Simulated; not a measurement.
# Ho2Nb2O8, PBE: a self-consistent calculation at fixed positions

Program: an electronic-structure code (development build), plane waves with its own PAW datasets. The cell is strained, with displaced atoms. It was generated, and needn't be a real material.

## Input

Lengths are in Å, energies in eV and positions fractional. Keys for the starting density, mixing and convergence are left out.

```yaml
crystal:
  lattice:
    - [-0.438161, -0.025937, 5.14665]
    - [5.485614, -0.014369, -0.021584]
    - [2.50888, 5.451277, 2.533255]
  atoms:
    - { symbol: Ho, position: [0.876023, 0.129854, 0.250013] }
    - { symbol: Ho, position: [0.123386, 0.870797, 0.764883] }
    - { symbol: Nb, position: [0.361447, 0.616517, 0.280651] }
    - { symbol: Nb, position: [0.646457, 0.390193, 0.709627] }
    - { symbol: O, position: [0.48088, 0.271433, 0.440829] }
    - { symbol: O, position: [0.07067, 0.773946, 0.438374] }
    - { symbol: O, position: [0.497343, 0.723674, 0.567735] }
    - { symbol: O, position: [0.913513, 0.211224, 0.568217] }
    - { symbol: O, position: [0.802243, 0.448322, 0.917367] }
    - { symbol: O, position: [0.288396, 0.124852, 0.920957] }
    - { symbol: O, position: [0.208698, 0.538606, 0.091384] }
    - { symbol: O, position: [0.718954, 0.877873, 0.075765] }
kpoints:
  mp_grid: { grid: [4, 4, 4], shift: [0.5, 0.5, 0.5] }
magnetization:
  spin_polarized: false
scf:
  occupations: { method: fermi_dirac }
  lower_state_search: "off"
hamiltonian:
  pseudopotentials: { kind: paw }
  xc: pbe
basis:
  ecutwfc: 420
```

## Result

- Free energy: -36292.8900 eV per cell, -3024.4075 eV per atom (its zero depends on the PAW datasets)
- Energy extrapolated to zero smearing: -36292.1469 eV per cell
- Valence electrons: 116
- k-points at the start of the run: 32
- Spin: not polarised

Electrons near each atom are the smooth valence density's integral over a sphere (radii in Å: Ho 1.40, Nb 1.40, O 0.95). The spheres may overlap, only waves up to 11 Å⁻¹ are summed, and the values aren't ionic charges.

| Atom | Electrons |
|---|---|
| Ho 1 | 18.90 |
| Ho 2 | 18.91 |
| Nb 3 | 11.97 |
| Nb 4 | 11.82 |
| O 5 | 5.68 |
| O 6 | 5.70 |
| O 7 | 5.68 |
| O 8 | 5.72 |
| O 9 | 5.71 |
| O 10 | 5.72 |
| O 11 | 5.77 |
| O 12 | 5.73 |

Long-wave Fourier components of the smooth valence density, as the integral over the cell of the density times exp(-iG·r), in electrons:

| h k l | d, Å | Re | Im |
|---|---|---|---|
| 0 0 1 | 5.471 | -3.95 | 0.12 |
| 0 1 0 | 4.901 | 6.84 | -0.17 |
| 0 1 1 | 4.876 | -5.65 | 1.30 |
| 1 0 0 | 4.675 | 11.9 | 0.02 |
| 1 0 1 | 4.637 | 12.2 | -0.93 |
| 1 -1 0 | 3.924 | -2.34 | 0.45 |
| 1 1 1 | 3.590 | 0.12 | -0.07 |
| 1 -1 -1 | 3.194 | -41.5 | -0.27 |
| 1 -1 1 | 3.183 | 43.3 | -0.98 |
| 0 1 -1 | 3.042 | 7.84 | 0.44 |
| 0 1 2 | 3.025 | -7.51 | 2.06 |
| 1 1 0 | 3.017 | 39.1 | 0.29 |
| 1 0 -1 | 2.990 | -2.39 | -0.97 |
| 1 1 2 | 2.986 | -38.7 | 1.69 |

This state isn't known to be the ground state. Spin polarisation was switched off, and a magnetic state may lie much lower.
